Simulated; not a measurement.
# P2Tl2O8, a composed functional: a self-consistent calculation at fixed positions

Program: an electronic-structure code (development build), plane waves with its own PAW datasets. The cell is strained, with displaced atoms. It was generated, and needn't be a real material.

## Input

Lengths are in Å, energies in eV and positions fractional. Keys for the starting density, mixing and convergence are left out.

```yaml
crystal:
  lattice:
    - [2.668216, 4.075667, -0.014777]
    - [2.695814, -4.094255, 0.03986]
    - [-0.032874, 0.048232, -7.014058]
  atoms:
    - { symbol: P, position: [0.370459, 0.651101, 0.777116] }
    - { symbol: P, position: [0.60935, 0.361219, 0.290414] }
    - { symbol: Tl, position: [0.938467, 0.983205, 0.970443] }
    - { symbol: Tl, position: [0.989294, 0.061916, 0.49913] }
    - { symbol: O, position: [0.694113, 0.757362, 0.772296] }
    - { symbol: O, position: [0.263096, 0.242282, 0.272924] }
    - { symbol: O, position: [0.754071, 0.709632, 0.267556] }
    - { symbol: O, position: [0.248923, 0.357055, 0.752305] }
    - { symbol: O, position: [0.221018, 0.726757, 0.916656] }
    - { symbol: O, position: [0.743849, 0.242488, 0.43599] }
    - { symbol: O, position: [0.786857, 0.211805, 0.07289] }
    - { symbol: O, position: [0.271225, 0.742049, 0.566045] }
kpoints:
  mp_grid: { grid: [4, 4, 3], shift: [0.5, 0.0, 0.5] }
magnetization:
  spin_polarized: false
scf:
  occupations: { method: gaussian, width: 0.0258 }
  lower_state_search: "off"
hamiltonian:
  pseudopotentials: { kind: paw }
  xc: { exchange: b88, correlation: lyp }
basis:
  ecutwfc: 420
```

## Result

- Free energy: -29005.4850 eV per cell, -2417.1237 eV per atom (its zero depends on the PAW datasets)
- Energy extrapolated to zero smearing: -29005.4850 eV per cell
- Valence electrons: 84
- k-points at the start of the run: 24
- Spin: not polarised

Electrons near each atom are the smooth valence density's integral over a sphere (radii in Å: P 1.39, Tl 1.40, O 0.95). The spheres may overlap, only waves up to 11 Å⁻¹ are summed, and the values aren't ionic charges.

| Atom | Electrons |
|---|---|
| P 1 | 12.11 |
| P 2 | 8.45 |
| Tl 3 | 12.20 |
| Tl 4 | 11.67 |
| O 5 | 6.14 |
| O 6 | 5.90 |
| O 7 | 5.83 |
| O 8 | 6.18 |
| O 9 | 6.13 |
| O 10 | 6.13 |
| O 11 | 5.87 |
| O 12 | 5.71 |

Long-wave Fourier components of the smooth valence density, as its integral over the cell times exp(-iG·r), in electrons:

| h k l | d, Å | Re | Im |
|---|---|---|---|
| 0 0 1 | 7.013 | -1.47 | 2.54 |
| 0 1 0 | 4.498 | 10.7 | -1.15 |
| 1 0 0 | 4.470 | 13.0 | 3.31 |
| 1 -1 0 | 4.085 | 14.4 | 12.7 |
| 0 1 -1 | 3.812 | 14.6 | 6.93 |
| 1 0 -1 | 3.770 | -9.65 | 2.91 |
| 1 0 1 | 3.769 | 13.5 | 2.59 |
| 0 1 1 | 3.760 | -12.3 | 3.93 |
| 1 -1 1 | 3.551 | -10.1 | 0.39 |
| 1 -1 -1 | 3.509 | 10.9 | 1.85 |
| 0 0 2 | 3.507 | 4.59 | 8.78 |
| 0 1 -2 | 2.786 | 18.6 | -3.52 |
| 1 0 -2 | 2.759 | 16.3 | 2.73 |
| 1 0 2 | 2.759 | 14.6 | 4.78 |

This state isn't known to be the ground state.
